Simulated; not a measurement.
# Cu2Cr2S4, r2SCAN +U: a self-consistent calculation at fixed positions

Program: an electronic-structure code (development build), plane waves with its own PAW datasets. The cell matches entry 9012112 of the Crystallography Open Database, at 1.040 times its volume per atom.

## Input

Lengths are in Å, energies in eV and positions fractional. Keys for the starting density, mixing and convergence are left out.

```yaml
crystal:
  lattice:
    - [1.75924682, -1.0157006, 12.57395422]
    - [-1.75924682, 1.0157006, 6.28697711]
    - [1.75924682, 3.04710181, 0.0]
  atoms:
    - { symbol: Cu, position: [0.1475, 0.1475, 0.0] }
    - { symbol: Cu, position: [0.6475, 0.1475, 0.5] }
    - { symbol: Cr, position: [0.0, 0.0, 0.0] }
    - { symbol: Cr, position: [0.5, 0.0, 0.5] }
    - { symbol: S, position: [0.2661, 0.2661, 0.0] }
    - { symbol: S, position: [0.7661, 0.2661, 0.5] }
    - { symbol: S, position: [0.2417, 0.7417, 0.5] }
    - { symbol: S, position: [0.7417, 0.7417, 0.0] }
kpoints:
  mp_grid: { grid: [3, 6, 5], shift: [0.5, 0.0, 0.0] }
magnetization:
  spin_polarized: true
scf:
  occupations: { method: fermi_dirac }
hamiltonian:
  pseudopotentials: { kind: paw }
  xc: r2scan
  hubbard:
    projectors: all-electron-ortho-atomic
    sites:
      - { species: Cr, l: d, u_eff: 4.67 }
      - { species: Cu, l: d, u_eff: 1.54 }
basis:
  ecutwfc: 500
```

## Result

- Free energy: -23651.8116 eV per cell, -2956.4765 eV per atom (its zero depends on the PAW datasets)
- Energy extrapolated to zero smearing: -23651.8067 eV per cell
- Valence electrons: 90
- k-points at the start of the run: 30
- Spin: collinear
- Total spin moment of the cell: about 6.0 μB

Electrons near each atom are the smooth valence density's integral over a sphere (radii in Å: Cu 1.40, Cr 1.40, S 1.32). The spheres may overlap, only waves up to 11 Å⁻¹ are summed, and the values aren't ionic charges. The spin moments are the program's own, from other spheres that don't overlap.

| Atom | Electrons | Spin moment, μB |
|---|---|---|
| Cu 1 | 18.56 | -0.08 |
| Cu 2 | 18.56 | -0.08 |
| Cr 3 | 13.31 | 3.14 |
| Cr 4 | 13.31 | 3.14 |
| S 5 | 5.52 | -0.21 |
| S 6 | 5.52 | -0.21 |
| S 7 | 5.53 | -0.16 |
| S 8 | 5.53 | -0.16 |

Long-wave Fourier components of the smooth valence density, as its integral over the cell times exp(-iG·r), in electrons:

| h k l | d, Å | Re | Im |
|---|---|---|---|
| 2 1 0 | 6.287 | -3.63 | -12.8 |
| 4 2 0 | 3.143 | 31.4 | 21.2 |
| 0 1 0 | 3.008 | 35.4 | -23.3 |
| 1 0 1 | 3.008 | 35.4 | -23.3 |
| 1 0 -1 | 3.008 | 35.4 | -23.3 |
| 2 0 0 | 2.900 | 0.40 | -27.1 |
| 1 1 1 | 2.900 | 0.40 | -27.1 |
| 1 1 -1 | 2.900 | 0.40 | -27.1 |
| 2 2 0 | 2.559 | 1.06 | 13.7 |
| 3 1 1 | 2.559 | 1.06 | 13.7 |
| 3 1 -1 | 2.559 | 1.06 | 13.7 |
| 4 1 0 | 2.370 | 11.2 | 26.0 |
| 3 2 1 | 2.370 | 11.2 | 26.0 |
| 3 2 -1 | 2.370 | 11.2 | 26.0 |

This state isn't known to be the ground state.
